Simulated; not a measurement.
# Os2Co4, r2SCAN: a self-consistent calculation at fixed positions

Program: an electronic-structure code (development build), plane waves with its own PAW datasets. The cell is a known structure type with other elements put in, at an estimated volume. It was generated, and needn't be a real material.

## Input

Lengths are in Å, energies in eV and positions fractional. Keys for the starting density, mixing and convergence are left out.

```yaml
crystal:
  lattice:
    - [4.735986, 0.0, 0.0]
    - [0.0, 5.311253, 0.0]
    - [0.0, 0.0, 2.529774]
  atoms:
    - { symbol: Os, position: [0.0, 0.0, 0.0] }
    - { symbol: Os, position: [0.5, 0.5, 0.5] }
    - { symbol: Co, position: [0.1812, 0.359, 0.0] }
    - { symbol: Co, position: [0.8188, 0.641, 0.0] }
    - { symbol: Co, position: [0.6812, 0.141, 0.5] }
    - { symbol: Co, position: [0.3188, 0.859, 0.5] }
kpoints:
  mp_grid: { grid: [4, 4, 7], shift: [0.0, 0.5, 0.0] }
magnetization:
  spin_polarized: false
scf:
  occupations: { method: fermi_dirac }
  lower_state_search: "off"
hamiltonian:
  pseudopotentials: { kind: paw }
  xc: r2scan
basis:
  ecutwfc: 500
```

## Result

- Free energy: -43307.4732 eV per cell, -7217.9122 eV per atom (its zero depends on the PAW datasets)
- Energy extrapolated to zero smearing: -43307.3842 eV per cell
- Valence electrons: 100
- k-points at the start of the run: 24
- Spin: not polarised

Electrons near each atom are the smooth valence density's integral over a sphere (radii in Å: Os 1.40, Co 1.39). The spheres may overlap, only waves up to 11 Å⁻¹ are summed, and the values aren't ionic charges.

| Atom | Electrons |
|---|---|
| Os 1 | 16.79 |
| Os 2 | 16.79 |
| Co 3 | 18.39 |
| Co 4 | 18.39 |
| Co 5 | 18.39 |
| Co 6 | 18.39 |

Long-wave Fourier components of the smooth valence density, as its integral over the cell times exp(-iG·r), in electrons:

| h k l | d, Å | Re | Im |
|---|---|---|---|
| 1 1 0 | 3.535 | 6.63 | 0.00 |
| 1 -1 0 | 3.535 | 6.63 | 0.00 |
| 0 2 0 | 2.656 | 6.46 | 0.00 |
| 2 0 0 | 2.368 | -15.0 | 0.00 |
| 1 2 0 | 2.316 | 38.5 | 0.00 |
| 1 -2 0 | 2.316 | -38.5 | 0.00 |
| 0 1 1 | 2.284 | -14.1 | 0.00 |
| 0 1 -1 | 2.284 | -14.1 | 0.00 |
| 1 0 1 | 2.231 | 30.0 | 0.00 |
| 1 0 -1 | 2.231 | 30.0 | 0.00 |
| 2 1 0 | 2.163 | -24.1 | 0.00 |
| 2 -1 0 | 2.163 | 24.1 | 0.00 |
| 1 1 1 | 2.057 | -27.7 | 0.00 |
| 1 1 -1 | 2.057 | -27.7 | 0.00 |

This state isn't known to be the ground state.
